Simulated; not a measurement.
# Pr3Br2O8, r2SCAN: a self-consistent calculation at fixed positions

Program: an electronic-structure code (development build), plane waves with its own PAW datasets. The cell is a known structure type with other elements put in, then strained and with its atoms displaced. It was generated, and needn't be a real material.

## Input

Lengths are in Å, energies in eV and positions fractional. Keys for the starting density, mixing and convergence are left out.

```yaml
crystal:
  lattice:
    - [5.600282, 0.01037, -0.009058]
    - [2.2419, 5.795054, 0.103794]
    - [0.366902, 2.347968, 6.923044]
  atoms:
    - { symbol: Pr, position: [0.009811, 0.99667, 0.997969] }
    - { symbol: Pr, position: [0.290547, 0.257582, 0.314524] }
    - { symbol: Pr, position: [0.719356, 0.751036, 0.692953] }
    - { symbol: Br, position: [0.3217, 0.364576, 0.740045] }
    - { symbol: Br, position: [0.657788, 0.651234, 0.259921] }
    - { symbol: O, position: [0.840027, 0.365397, 0.339722] }
    - { symbol: O, position: [0.147161, 0.650889, 0.686234] }
    - { symbol: O, position: [0.350054, 0.639216, 0.174858] }
    - { symbol: O, position: [0.642043, 0.354225, 0.837331] }
    - { symbol: O, position: [0.251105, 0.219135, 0.009039] }
    - { symbol: O, position: [0.782408, 0.789873, 0.987197] }
    - { symbol: O, position: [0.374388, 0.159186, 0.639879] }
    - { symbol: O, position: [0.648863, 0.839797, 0.382706] }
kpoints:
  mp_grid: { grid: [4, 4, 3], shift: [0.0, 0.0, 0.5] }
magnetization:
  spin_polarized: false
scf:
  occupations: { method: fermi_dirac, width: 0.0116 }
  lower_state_search: standard
hamiltonian:
  pseudopotentials: { kind: paw }
  xc: r2scan
basis:
  ecutwfc: 500
```

## Result

- Free energy: -30967.1986 eV per cell, -2382.0922 eV per atom (its zero depends on the PAW datasets)
- Energy extrapolated to zero smearing: -30967.1886 eV per cell
- Valence electrons: 101
- k-points at the start of the run: 26
- Spin: not polarised

Electrons near each atom are the smooth valence density's integral over a sphere (radii in Å: Pr 1.40, Br 1.40, O 0.95). The spheres may overlap, only waves up to 11 Å⁻¹ are summed, and the values aren't ionic charges.

| Atom | Electrons |
|---|---|
| Pr 1 | 10.53 |
| Pr 2 | 10.46 |
| Pr 3 | 10.53 |
| Br 4 | 8.51 |
| Br 5 | 8.09 |
| O 6 | 5.86 |
| O 7 | 5.90 |
| O 8 | 5.71 |
| O 9 | 5.66 |
| O 10 | 5.71 |
| O 11 | 5.73 |
| O 12 | 5.95 |
| O 13 | 5.88 |

Long-wave Fourier components of the smooth valence density, as its integral over the cell times exp(-iG·r), in electrons:

| h k l | d, Å | Re | Im |
|---|---|---|---|
| 0 0 1 | 6.879 | 6.06 | 1.31 |
| 0 1 0 | 5.450 | -2.66 | 0.72 |
| 0 1 1 | 5.217 | 4.30 | 1.08 |
| 1 0 0 | 5.202 | -6.21 | -0.24 |
| 1 1 0 | 4.730 | -18.7 | 3.22 |
| 1 1 1 | 4.372 | 1.15 | 0.26 |
| 1 0 -1 | 4.322 | 12.3 | -2.46 |
| 1 0 1 | 3.996 | 6.89 | -0.66 |
| 0 1 -1 | 3.705 | 8.33 | -0.82 |
| 1 1 -1 | 3.550 | 25.4 | 1.87 |
| 0 1 2 | 3.491 | 31.5 | -2.00 |
| 0 0 2 | 3.439 | -10.3 | 2.12 |
| 1 -1 -1 | 3.243 | 1.20 | -0.89 |
| 1 -1 0 | 3.218 | 24.4 | -1.61 |

This state isn't known to be the ground state.
